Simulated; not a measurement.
# Ga10Mn4, PBE: a self-consistent calculation at fixed positions

Program: an electronic-structure code (development build), plane waves with its own PAW datasets. The cell is strained, with displaced atoms. It was generated, and needn't be a real material.

## Input

Lengths are in Å, energies in eV and positions fractional. Keys for the starting density, mixing and convergence are left out.

```yaml
crystal:
  lattice:
    - [8.823967, 0.149387, -0.109681]
    - [0.149387, 8.751242, 0.054975]
    - [-0.033544, 0.016813, 2.627774]
  atoms:
    - { symbol: Ga, position: [0.479694, 0.993457, 0.122947] }
    - { symbol: Ga, position: [0.001174, 0.495382, 0.066629] }
    - { symbol: Ga, position: [0.210118, 0.055687, 0.063066] }
    - { symbol: Ga, position: [0.947653, 0.207909, 0.007929] }
    - { symbol: Ga, position: [0.792389, 0.935276, 0.053945] }
    - { symbol: Ga, position: [0.055495, 0.800768, 0.989339] }
    - { symbol: Ga, position: [0.707358, 0.450184, 0.987487] }
    - { symbol: Ga, position: [0.436397, 0.313903, 0.051375] }
    - { symbol: Ga, position: [0.301507, 0.563207, 0.026529] }
    - { symbol: Ga, position: [0.578473, 0.703969, 0.976328] }
    - { symbol: Mn, position: [0.671277, 0.182843, 0.50159] }
    - { symbol: Mn, position: [0.816942, 0.676631, 0.517804] }
    - { symbol: Mn, position: [0.31618, 0.810056, 0.49746] }
    - { symbol: Mn, position: [0.173855, 0.313584, 0.519856] }
kpoints:
  mp_grid: { grid: [2, 2, 7], shift: [0.5, 0.0, 0.0] }
magnetization:
  spin_polarized: false
scf:
  occupations: { method: fermi_dirac, width: 0.0214 }
  lower_state_search: "off"
hamiltonian:
  pseudopotentials: { kind: paw }
  xc: pbe
basis:
  ecutwfc: 420
```

## Result

- Free energy: -53424.8471 eV per cell, -3816.0605 eV per atom (its zero depends on the PAW datasets)
- Energy extrapolated to zero smearing: -53424.8373 eV per cell
- Valence electrons: 190
- k-points at the start of the run: 14
- Spin: not polarised

Electrons near each atom are the smooth valence density's integral over a sphere (radii in Å: Ga 1.40, Mn 1.40). The spheres may overlap, only waves up to 11 Å⁻¹ are summed, and the values aren't ionic charges.

| Atom | Electrons |
|---|---|
| Ga 1 | 12.32 |
| Ga 2 | 12.42 |
| Ga 3 | 12.35 |
| Ga 4 | 12.22 |
| Ga 5 | 12.21 |
| Ga 6 | 12.22 |
| Ga 7 | 12.30 |
| Ga 8 | 12.24 |
| Ga 9 | 12.27 |
| Ga 10 | 12.34 |
| Mn 11 | 14.57 |
| Mn 12 | 14.90 |
| Mn 13 | 14.82 |
| Mn 14 | 14.78 |

Long-wave Fourier components of the smooth valence density, as its integral over the cell times exp(-iG·r), in electrons:

| h k l | d, Å | Re | Im |
|---|---|---|---|
| 1 0 0 | 8.818 | 0.11 | -0.84 |
| 0 1 0 | 8.747 | -2.25 | 1.93 |
| 1 1 0 | 6.319 | -9.83 | -4.08 |
| 1 -1 0 | 6.106 | -5.09 | -1.47 |
| 2 0 0 | 4.409 | -16.1 | 0.16 |
| 0 2 0 | 4.373 | -14.8 | 2.06 |
| 2 1 0 | 3.992 | -15.3 | -4.34 |
| 1 2 0 | 3.973 | 12.8 | 0.28 |
| 2 -1 0 | 3.884 | 14.7 | 4.93 |
| 1 -2 0 | 3.866 | -16.7 | -1.32 |
| 2 2 0 | 3.159 | -10.0 | 9.85 |
| 2 -2 0 | 3.053 | -6.34 | 0.87 |
| 3 0 0 | 2.939 | 7.35 | -3.54 |
| 0 3 0 | 2.916 | 0.99 | 1.15 |

This state isn't known to be the ground state.
